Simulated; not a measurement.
# Cr2S2, r2SCAN0: a self-consistent calculation at fixed positions

Program: an electronic-structure code (development build), plane waves with its own PAW datasets. The cell is a known structure type with other elements put in, at an estimated volume. It was generated, and needn't be a real material.

## Input

Lengths are in Å, energies in eV and positions fractional. Keys for the starting density, mixing and convergence are left out.

```yaml
crystal:
  lattice:
    - [3.384663, 0.0, 0.0]
    - [0.0, 3.384663, 0.0]
    - [0.0, 0.0, 6.01612]
  atoms:
    - { symbol: Cr, position: [0.0, 0.5, 0.19], spin: 3.0 }
    - { symbol: Cr, position: [0.5, 0.0, 0.81], spin: -3.0 }
    - { symbol: S, position: [0.0, 0.5, 0.69] }
    - { symbol: S, position: [0.5, 0.0, 0.31] }
kpoints:
  mp_grid: { grid: [5, 5, 3], shift: [0, 0, 0] }
magnetization:
  spin_polarized: true
scf:
  occupations: { method: fermi_dirac, width: 0.0742 }
hamiltonian:
  pseudopotentials: { kind: paw }
  xc: r2scan0
basis:
  ecutwfc: 500
```

## Result

- Free energy: -8576.9619 eV per cell, -2144.2405 eV per atom (its zero depends on the PAW datasets)
- Energy extrapolated to zero smearing: -8576.9619 eV per cell
- Valence electrons: 40
- k-points at the start of the run: 12
- Spin: collinear
- Total spin moment of the cell: about 0.0 μB

Electrons near each atom are the smooth valence density's integral over a sphere (radii in Å: Cr 1.40, S 1.32). The spheres may overlap, only waves up to 11 Å⁻¹ are summed, and the values aren't ionic charges. The spin moments are the program's own, from other spheres that don't overlap.

| Atom | Electrons | Spin moment, μB |
|---|---|---|
| Cr 1 | 13.00 | 3.50 |
| Cr 2 | 13.00 | -3.50 |
| S 3 | 5.45 | 0.10 |
| S 4 | 5.45 | -0.10 |

Long-wave Fourier components of the smooth valence density, as the integral over the cell of the density times exp(-iG·r), in electrons:

| h k l | d, Å | Re | Im |
|---|---|---|---|
| 0 0 1 | 6.016 | 5.45 | 0.00 |
| 0 0 2 | 3.008 | -17.6 | 0.00 |
| 0 1 1 | 2.950 | 0.00 | 12.4 |
| 0 1 -1 | 2.950 | 0.00 | -12.4 |
| 1 0 1 | 2.950 | 0.00 | -12.4 |
| 1 0 -1 | 2.950 | 0.00 | 12.4 |
| 1 1 0 | 2.393 | -19.1 | 0.00 |
| 1 -1 0 | 2.393 | -19.1 | 0.00 |
| 0 1 2 | 2.248 | 0.00 | 12.0 |
| 0 1 -2 | 2.248 | 0.00 | -12.0 |
| 1 0 2 | 2.248 | 0.00 | -12.0 |
| 1 0 -2 | 2.248 | 0.00 | 12.0 |
| 1 1 1 | 2.224 | -4.63 | 0.00 |
| 1 1 -1 | 2.224 | -4.63 | 0.00 |

This state isn't known to be the ground state. A hybrid can settle in a wrong state on a partly filled d or f shell, so these values are doubtful.
